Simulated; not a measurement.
# Tb3Mn3SiGe2, PBEsol: a self-consistent calculation at fixed positions

Program: an electronic-structure code (development build), plane waves with its own PAW datasets. The cell is a known structure type with other elements put in, at an estimated volume. It was generated, and needn't be a real material.

## Input

Lengths are in Å, energies in eV and positions fractional. Keys for the starting density, mixing and convergence are left out.

```yaml
crystal:
  lattice:
    - [6.96414724, 0.0, 0.0]
    - [-3.48207312, 6.03113095, 0.0]
    - [0.0, 0.0, 4.25819279]
  atoms:
    - { symbol: Tb, position: [0.564, 0.0, 0.5] }
    - { symbol: Tb, position: [0.436, 0.436, 0.5] }
    - { symbol: Tb, position: [0.0, 0.564, 0.5] }
    - { symbol: Mn, position: [0.244, 0.0, 0.0] }
    - { symbol: Mn, position: [0.756, 0.756, 0.0] }
    - { symbol: Mn, position: [0.0, 0.244, 0.0] }
    - { symbol: Si, position: [0.0, 0.0, 0.5] }
    - { symbol: Ge, position: [0.3333, 0.6667, 0.0] }
    - { symbol: Ge, position: [0.6667, 0.3333, 0.0] }
kpoints:
  mp_grid: { grid: [3, 3, 4], shift: [0.0, 0.0, 0.5] }
magnetization:
  spin_polarized: false
scf:
  occupations: { method: fermi_dirac }
  lower_state_search: "off"
hamiltonian:
  pseudopotentials: { kind: paw }
  xc: pbesol
basis:
  ecutwfc: 420
```

## Result

- Free energy: -50232.5606 eV per cell, -5581.3956 eV per atom (its zero depends on the PAW datasets)
- Energy extrapolated to zero smearing: -50231.2782 eV per cell
- Valence electrons: 134
- k-points at the start of the run: 8
- Spin: not polarised

Electrons near each atom are the smooth valence density's integral over a sphere (radii in Å: Tb 1.40, Mn 1.40, Si 1.40, Ge 1.40). The spheres may overlap, only waves up to 11 Å⁻¹ are summed, and the values aren't ionic charges.

| Atom | Electrons |
|---|---|
| Tb 1 | 16.90 |
| Tb 2 | 16.90 |
| Tb 3 | 16.90 |
| Mn 4 | 14.25 |
| Mn 5 | 14.25 |
| Mn 6 | 14.25 |
| Si 7 | 3.16 |
| Ge 8 | 13.13 |
| Ge 9 | 13.13 |

Long-wave Fourier components of the smooth valence density, as its integral over the cell times exp(-iG·r), in electrons:

| h k l | d, Å | Re | Im |
|---|---|---|---|
| 0 1 0 | 6.031 | -8.87 | 0.00 |
| 1 0 0 | 6.031 | -8.87 | 0.00 |
| 1 -1 0 | 6.031 | -8.88 | 0.00 |
| 0 0 1 | 4.258 | 14.5 | 0.00 |
| 1 1 0 | 3.482 | -2.70 | -2.33 |
| 1 -2 0 | 3.482 | -2.70 | -2.33 |
| 2 -1 0 | 3.482 | -2.70 | 2.33 |
| 0 1 1 | 3.479 | 11.0 | 0.00 |
| 0 1 -1 | 3.479 | 11.0 | 0.00 |
| 1 0 1 | 3.479 | 11.0 | 0.00 |
| 1 0 -1 | 3.479 | 11.0 | 0.00 |
| 1 -1 1 | 3.479 | 10.9 | 0.00 |
| 1 -1 -1 | 3.479 | 10.9 | 0.00 |
| 0 2 0 | 3.016 | 8.84 | 0.00 |

This state isn't known to be the ground state.
